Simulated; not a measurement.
# TiCl2Zn4O4, a composed functional: a self-consistent calculation at fixed positions

Program: an electronic-structure code (development build), plane waves with its own PAW datasets. The cell is a stack of two films. It was generated, and needn't be a real material.

## Input

Lengths are in Å, energies in eV and positions fractional. Keys for the starting density, mixing and convergence are left out.

```yaml
crystal:
  lattice:
    - [5.831525, -0.098386, 0.042706]
    - [-0.06048, 3.464762, 0.076552]
    - [0.070453, 0.205439, 8.981436]
  atoms:
    - { symbol: Ti, position: [0.341873, 0.980367, 0.181582] }
    - { symbol: Cl, position: [0.615496, 0.517135, 0.056565] }
    - { symbol: Cl, position: [0.098912, 0.527779, 0.300685] }
    - { symbol: Zn, position: [0.28702, 0.058183, 0.604375] }
    - { symbol: Zn, position: [0.274616, 0.56849, 0.886983] }
    - { symbol: Zn, position: [0.788199, 0.565858, 0.521744] }
    - { symbol: Zn, position: [0.790566, 0.035527, 0.810397] }
    - { symbol: O, position: [0.68614, 0.101509, 0.617103] }
    - { symbol: O, position: [0.654906, 0.558599, 0.882217] }
    - { symbol: O, position: [0.153331, 0.55726, 0.520743] }
    - { symbol: O, position: [0.179272, 0.077254, 0.784246] }
kpoints:
  mp_grid: { grid: [3, 5, 2], shift: [0.5, 0.5, 0.5] }
magnetization:
  spin_polarized: false
scf:
  occupations: { method: fermi_dirac }
  lower_state_search: "off"
hamiltonian:
  pseudopotentials: { kind: paw }
  xc: { exchange: { b88: 0.15, rpw86: 0.85 }, correlation: pbe }
basis:
  ecutwfc: 420
```

## Result

- Free energy: -20371.4973 eV per cell, -1851.9543 eV per atom (its zero depends on the PAW datasets)
- Energy extrapolated to zero smearing: -20371.4359 eV per cell
- Valence electrons: 98
- k-points at the start of the run: 15
- Spin: not polarised

Electrons near each atom are the smooth valence density's integral over a sphere (radii in Å: Ti 1.40, Cl 1.28, Zn 1.40, O 0.95). The spheres may overlap, only waves up to 11 Å⁻¹ are summed, and the values aren't ionic charges.

| Atom | Electrons |
|---|---|
| Ti 1 | 10.71 |
| Cl 2 | 6.94 |
| Cl 3 | 6.33 |
| Zn 4 | 11.93 |
| Zn 5 | 11.31 |
| Zn 6 | 11.37 |
| Zn 7 | 11.75 |
| O 8 | 5.68 |
| O 9 | 5.89 |
| O 10 | 5.63 |
| O 11 | 5.73 |

Long-wave Fourier components of the smooth valence density, as its integral over the cell times exp(-iG·r), in electrons:

| h k l | d, Å | Re | Im |
|---|---|---|---|
| 0 0 1 | 8.974 | -3.40 | 22.2 |
| 1 0 0 | 5.828 | -3.68 | -8.39 |
| 1 0 1 | 4.925 | -19.1 | -0.66 |
| 1 0 -1 | 4.852 | -3.35 | -3.68 |
| 0 0 2 | 4.487 | 1.35 | -2.32 |
| 1 0 2 | 3.584 | -6.10 | 16.4 |
| 1 0 -2 | 3.528 | 1.68 | -0.56 |
| 0 1 0 | 3.461 | -0.20 | 2.62 |
| 0 1 1 | 3.279 | 3.94 | 10.8 |
| 0 1 -1 | 3.181 | -6.52 | -4.92 |
| 1 -1 0 | 3.022 | -4.93 | -6.53 |
| 0 0 3 | 2.991 | -25.9 | 21.0 |
| 1 1 0 | 2.931 | -3.70 | -5.64 |
| 2 0 0 | 2.914 | -40.2 | -0.55 |

This state isn't known to be the ground state.
